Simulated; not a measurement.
# Br4Be2, HSE06: a self-consistent calculation at fixed positions

Program: an electronic-structure code (development build), plane waves with its own PAW datasets. The cell is strained, with displaced atoms. It was generated, and needn't be a real material.

## Input

Lengths are in Å, energies in eV and positions fractional. Keys for the starting density, mixing and convergence are left out.

```yaml
crystal:
  lattice:
    - [-0.045801, 0.005012, 5.396011]
    - [5.32834, -0.029007, -0.046015]
    - [2.659972, 4.926563, -2.716309]
  atoms:
    - { symbol: Br, position: [0.111603, 0.105902, 0.236115] }
    - { symbol: Br, position: [0.882143, 0.908233, 0.783334] }
    - { symbol: Br, position: [0.364698, 0.329941, 0.759439] }
    - { symbol: Br, position: [0.623516, 0.646647, 0.242718] }
    - { symbol: Be, position: [0.272993, 0.008629, 0.01535] }
    - { symbol: Be, position: [0.741369, 0.013848, 0.995906] }
kpoints:
  mp_grid: { grid: [2, 2, 2], shift: [0, 0, 0] }
magnetization:
  spin_polarized: false
scf:
  occupations: { method: fermi_dirac }
hamiltonian:
  pseudopotentials: { kind: paw }
  xc: hse06
basis:
  ecutwfc: 420
```

## Result

The hybrid ran on the mesh above. Its free energy and density were then corrected to a 4×4×4 mesh, by adding the change that a PBE run showed between the two meshes.

- Free energy: -11331.9506 eV per cell, -1888.6584 eV per atom (its zero depends on the PAW datasets)
- Valence electrons: 32
- k-points at the start of the run: 8
- Spin: not polarised

Electrons near each atom are the smooth valence density's integral over a sphere (radii in Å: Br 1.40, Be 1.31). The spheres may overlap, only waves up to 11 Å⁻¹ are summed, and the values aren't ionic charges.

| Atom | Electrons |
|---|---|
| Br 1 | 6.25 |
| Br 2 | 6.27 |
| Br 3 | 6.28 |
| Br 4 | 6.20 |
| Be 5 | 2.53 |
| Be 6 | 2.57 |

Long-wave Fourier components of the smooth valence density, as its integral over the cell times exp(-iG·r), in electrons:

| h k l | d, Å | Re | Im |
|---|---|---|---|
| 0 0 1 | 4.943 | 4.43 | -0.18 |
| 1 0 0 | 4.739 | 0.44 | -0.07 |
| 1 0 -1 | 4.733 | -0.05 | 0.27 |
| 0 1 0 | 4.711 | 4.85 | -0.86 |
| 0 1 1 | 4.669 | 5.62 | 0.78 |
| 1 -1 -1 | 3.824 | 0.85 | 0.30 |
| 1 1 0 | 3.759 | -0.20 | -0.25 |
| 1 -1 0 | 3.038 | 11.5 | 0.16 |
| 1 -1 -2 | 3.011 | -11.0 | -0.87 |
| 1 1 -1 | 3.002 | 11.1 | 0.88 |
| 1 1 1 | 2.983 | -10.9 | -0.09 |
| 0 1 -1 | 2.816 | -0.18 | -0.39 |
| 1 0 1 | 2.815 | 0.59 | 0.18 |
| 1 0 -2 | 2.810 | 0.43 | -0.17 |

This state isn't known to be the ground state.
